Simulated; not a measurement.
# Pr2Pt4, HSE06: a self-consistent calculation at fixed positions

Program: an electronic-structure code (development build), plane waves with its own PAW datasets. The cell matches entry 1538203 of the Crystallography Open Database, at 1.013 times its volume per atom.

## Input

Lengths are in Å, energies in eV and positions fractional. Keys for the starting density, mixing and convergence are left out.

```yaml
crystal:
  lattice:
    - [0.0, 3.87120775, 3.87120775]
    - [3.87120775, 0.0, 3.87120775]
    - [3.87120775, 3.87120775, 0.0]
  atoms:
    - { symbol: Pr, position: [0.0, 0.0, 0.0], spin: 2.0 }
    - { symbol: Pr, position: [0.25, 0.25, 0.25], spin: 2.0 }
    - { symbol: Pt, position: [0.625, 0.625, 0.625] }
    - { symbol: Pt, position: [0.125, 0.625, 0.625] }
    - { symbol: Pt, position: [0.625, 0.625, 0.125] }
    - { symbol: Pt, position: [0.625, 0.125, 0.625] }
kpoints:
  mp_grid: { grid: [2, 2, 2], shift: [0, 0, 0] }
magnetization:
  spin_polarized: true
scf:
  occupations: { method: fermi_dirac }
hamiltonian:
  pseudopotentials: { kind: paw }
  xc: hse06
basis:
  ecutwfc: 420
```

## Result

The hybrid ran on the mesh above. Its free energy and density were then corrected to a 4×4×4 mesh, by adding the change that a PBE run showed between the two meshes.

- Free energy: -63982.9578 eV per cell, -10663.8263 eV per atom (its zero depends on the PAW datasets)
- Valence electrons: 98
- Spin: collinear
- Total spin moment of the cell: about 4.6 μB

Electrons near each atom are the smooth valence density's integral over a sphere (radii in Å: Pr 1.40, Pt 1.40). The spheres may overlap, only waves up to 11 Å⁻¹ are summed, and the values aren't ionic charges. The spin moments are the program's own, from other spheres that don't overlap.

| Atom | Electrons | Spin moment, μB |
|---|---|---|
| Pr 1 | 10.43 | 2.46 |
| Pr 2 | 10.43 | 2.46 |
| Pt 3 | 17.11 | -0.23 |
| Pt 4 | 17.12 | -0.21 |
| Pt 5 | 17.12 | -0.21 |
| Pt 6 | 17.12 | -0.21 |

Long-wave Fourier components of the smooth valence density, as its integral over the cell times exp(-iG·r), in electrons:

| h k l | d, Å | Re | Im |
|---|---|---|---|
| 0 0 1 | 4.470 | -11.6 | 11.6 |
| 0 1 0 | 4.470 | -11.6 | 11.6 |
| 1 0 0 | 4.470 | -11.6 | 11.6 |
| 1 1 1 | 4.470 | -11.6 | -11.6 |
| 0 1 1 | 3.871 | 0.00 | -0.02 |
| 1 0 1 | 3.871 | 0.00 | -0.02 |
| 1 1 0 | 3.871 | 0.00 | -0.02 |
| 0 1 -1 | 2.737 | 9.49 | 0.00 |
| 1 0 -1 | 2.737 | 9.49 | 0.00 |
| 1 1 2 | 2.737 | 9.54 | 0.00 |
| 1 2 1 | 2.737 | 9.54 | 0.00 |
| 1 -1 0 | 2.737 | 9.49 | 0.00 |
| 2 1 1 | 2.737 | 9.54 | 0.00 |
| 0 1 2 | 2.334 | 15.1 | 15.1 |

This state isn't known to be the ground state. A hybrid can settle in a wrong state on a partly filled d or f shell, so these values are doubtful.
